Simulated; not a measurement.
# Sn6Ti10, PBE +U: a self-consistent calculation at fixed positions

Program: an electronic-structure code (development build), plane waves with its own PAW datasets. The cell matches entry 1541129 of the Crystallography Open Database, at 0.989 times its volume per atom.

## Input

Lengths are in Å, energies in eV and positions fractional. Keys for the starting density, mixing and convergence are left out.

```yaml
crystal:
  lattice:
    - [8.020036, 0.0, 0.0]
    - [-4.010018, 6.945557, 0.0]
    - [0.0, 0.0, 5.434374]
  atoms:
    - { symbol: Sn, position: [0.6, 0.0, 0.25] }
    - { symbol: Sn, position: [0.6, 0.6, 0.75] }
    - { symbol: Sn, position: [0.0, 0.6, 0.25] }
    - { symbol: Sn, position: [0.4, 0.0, 0.75] }
    - { symbol: Sn, position: [0.4, 0.4, 0.25] }
    - { symbol: Sn, position: [0.0, 0.4, 0.75] }
    - { symbol: Ti, position: [0.3333, 0.6667, 0.0] }
    - { symbol: Ti, position: [0.6666, 0.3333, 0.5] }
    - { symbol: Ti, position: [0.6667, 0.3333, 0.0] }
    - { symbol: Ti, position: [0.3334, 0.6667, 0.5] }
    - { symbol: Ti, position: [0.23, 0.0, 0.25] }
    - { symbol: Ti, position: [0.23, 0.23, 0.75] }
    - { symbol: Ti, position: [0.0, 0.23, 0.25] }
    - { symbol: Ti, position: [0.77, 0.0, 0.75] }
    - { symbol: Ti, position: [0.77, 0.77, 0.25] }
    - { symbol: Ti, position: [0.0, 0.77, 0.75] }
kpoints:
  mp_grid: { grid: [3, 3, 4], shift: [0.0, 0.0, 0.5] }
magnetization:
  spin_polarized: false
scf:
  occupations: { method: gaussian, width: 0.0804 }
  lower_state_search: "off"
hamiltonian:
  pseudopotentials: { kind: paw }
  xc: pbe
  hubbard:
    projectors: all-electron-ortho-atomic
    sites: [{ species: Ti, l: d, u_eff: 5.59 }]
basis:
  ecutwfc: 420
```

## Result

- Free energy: -61092.4227 eV per cell, -3818.2764 eV per atom (its zero depends on the PAW datasets)
- Energy extrapolated to zero smearing: -61092.4051 eV per cell
- Valence electrons: 204
- k-points at the start of the run: 12
- Spin: not polarised

Electrons near each atom are the smooth valence density's integral over a sphere (radii in Å: Sn 1.40, Ti 1.40). The spheres may overlap, only waves up to 11 Å⁻¹ are summed, and the values aren't ionic charges.

| Atom | Electrons |
|---|---|
| Sn 1 | 12.67 |
| Sn 2 | 12.67 |
| Sn 3 | 12.67 |
| Sn 4 | 12.67 |
| Sn 5 | 12.67 |
| Sn 6 | 12.67 |
| Ti 7 | 10.97 |
| Ti 8 | 10.97 |
| Ti 9 | 10.97 |
| Ti 10 | 10.97 |
| Ti 11 | 10.66 |
| Ti 12 | 10.66 |
| Ti 13 | 10.66 |
| Ti 14 | 10.66 |
| Ti 15 | 10.66 |
| Ti 16 | 10.66 |

Eigenvalues of the Hubbard occupation matrices (for one spin):

- Ti 7 3d: 0.15 0.15 0.28 0.28 0.61
- Ti 8 3d: 0.15 0.15 0.28 0.28 0.61
- Ti 9 3d: 0.15 0.15 0.28 0.28 0.61
- Ti 10 3d: 0.15 0.15 0.28 0.28 0.61
- Ti 11 3d: 0.14 0.14 0.17 0.24 0.71
- Ti 12 3d: 0.14 0.14 0.17 0.24 0.70
- Ti 13 3d: 0.14 0.14 0.17 0.24 0.70
- Ti 14 3d: 0.14 0.14 0.17 0.24 0.71
- Ti 15 3d: 0.14 0.14 0.17 0.24 0.70
- Ti 16 3d: 0.14 0.14 0.17 0.24 0.70

Long-wave Fourier components of the smooth valence density, as its integral over the cell times exp(-iG·r), in electrons:

| h k l | d, Å | Re | Im |
|---|---|---|---|
| 0 1 0 | 6.946 | -10.1 | 0.00 |
| 1 0 0 | 6.946 | -10.1 | 0.00 |
| 1 -1 0 | 6.946 | -10.1 | 0.00 |
| 1 1 0 | 4.010 | -3.55 | 0.00 |
| 1 -2 0 | 4.010 | -3.55 | 0.00 |
| 2 -1 0 | 4.010 | -3.55 | 0.00 |
| 0 2 0 | 3.473 | -1.55 | 0.00 |
| 2 0 0 | 3.473 | -1.53 | 0.00 |
| 2 -2 0 | 3.473 | -1.53 | 0.00 |
| 1 1 1 | 3.227 | 10.6 | 0.00 |
| 1 1 -1 | 3.227 | -10.6 | 0.00 |
| 1 -2 1 | 3.227 | 10.6 | 0.00 |
| 1 -2 -1 | 3.227 | -10.6 | 0.00 |
| 2 -1 1 | 3.227 | -10.6 | 0.00 |

A later search on this cell and these settings reached a lower state, so the state above isn't the ground state.
